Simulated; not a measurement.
# Mn2F4, PBE +U with spin-orbit coupling: a self-consistent calculation at fixed positions

Program: an electronic-structure code (development build), plane waves with its own PAW datasets. The cell is a known structure type with other elements put in, at an estimated volume. It was generated, and needn't be a real material.

## Input

Lengths are in Å, energies in eV and positions fractional. Keys for the starting density, mixing and convergence are left out.

```yaml
crystal:
  lattice:
    - [5.12209486, 0.0, 0.0]
    - [0.0, 5.12209486, 0.0]
    - [0.0, 0.0, 3.36701764]
  atoms:
    - { symbol: Mn, position: [0.0, 0.0, 0.0] }
    - { symbol: Mn, position: [0.5, 0.5, 0.5] }
    - { symbol: F, position: [0.304, 0.304, 0.0] }
    - { symbol: F, position: [0.696, 0.696, 0.0] }
    - { symbol: F, position: [0.804, 0.196, 0.5] }
    - { symbol: F, position: [0.196, 0.804, 0.5] }
kpoints:
  mp_grid: { grid: [4, 4, 5], shift: [0.0, 0.0, 0.0] }
magnetization:
  noncollinear: true
  spin_orbit: true
scf:
  occupations: { method: fermi_dirac, width: 0.0704 }
hamiltonian:
  pseudopotentials: { kind: paw_fr }
  xc: pbe
  hubbard:
    projectors: all-electron-ortho-atomic
    sites: [{ species: Mn, l: d, u: 6.29, j: 0.7 }]
    double_counting: amf
basis:
  ecutwfc: 420
```

## Result

- Free energy: -11036.8141 eV per cell, -1839.4690 eV per atom (its zero depends on the PAW datasets)
- Energy extrapolated to zero smearing: -11036.7353 eV per cell
- Valence electrons: 58
- k-points at the start of the run: 18
- Spin: spinor wavefunctions, with every site's spin moment under 0.01 μB

Electrons near each atom are the smooth valence density's integral over a sphere (radii in Å: Mn 1.40, F 0.96). The spheres may overlap, only waves up to 11 Å⁻¹ are summed, and the values aren't ionic charges.

| Atom | Electrons |
|---|---|
| Mn 1 | 13.83 |
| Mn 2 | 13.83 |
| F 3 | 6.68 |
| F 4 | 6.68 |
| F 5 | 6.68 |
| F 6 | 6.68 |

Eigenvalues of the Hubbard occupation matrices (spin and orbital together):

- Mn 1 3d: 0.06 0.06 0.07 0.07 0.53 0.53 1.00 1.00 1.00 1.00
- Mn 2 3d: 0.06 0.06 0.07 0.07 0.53 0.53 1.00 1.00 1.00 1.00

Long-wave Fourier components of the smooth valence density, as its integral over the cell times exp(-iG·r), in electrons:

| h k l | d, Å | Re | Im |
|---|---|---|---|
| 1 1 0 | 3.622 | 25.1 | 0.00 |
| 1 -1 0 | 3.622 | 25.1 | 0.00 |
| 0 1 1 | 2.814 | 12.7 | 0.00 |
| 0 1 -1 | 2.814 | 12.7 | 0.00 |
| 1 0 1 | 2.814 | 12.7 | 0.00 |
| 1 0 -1 | 2.814 | 12.7 | 0.00 |
| 0 2 0 | 2.561 | 3.23 | 0.00 |
| 2 0 0 | 2.561 | 3.23 | 0.00 |
| 1 1 1 | 2.466 | -17.2 | 0.00 |
| 1 1 -1 | 2.466 | -17.2 | 0.00 |
| 1 -1 1 | 2.466 | 17.2 | 0.00 |
| 1 -1 -1 | 2.466 | 17.2 | 0.00 |
| 1 2 0 | 2.291 | 10.7 | 0.00 |
| 1 -2 0 | 2.291 | -10.7 | 0.00 |

A later search on this cell and these settings reached a state 1214 meV per atom lower, so the state above isn't the ground state.
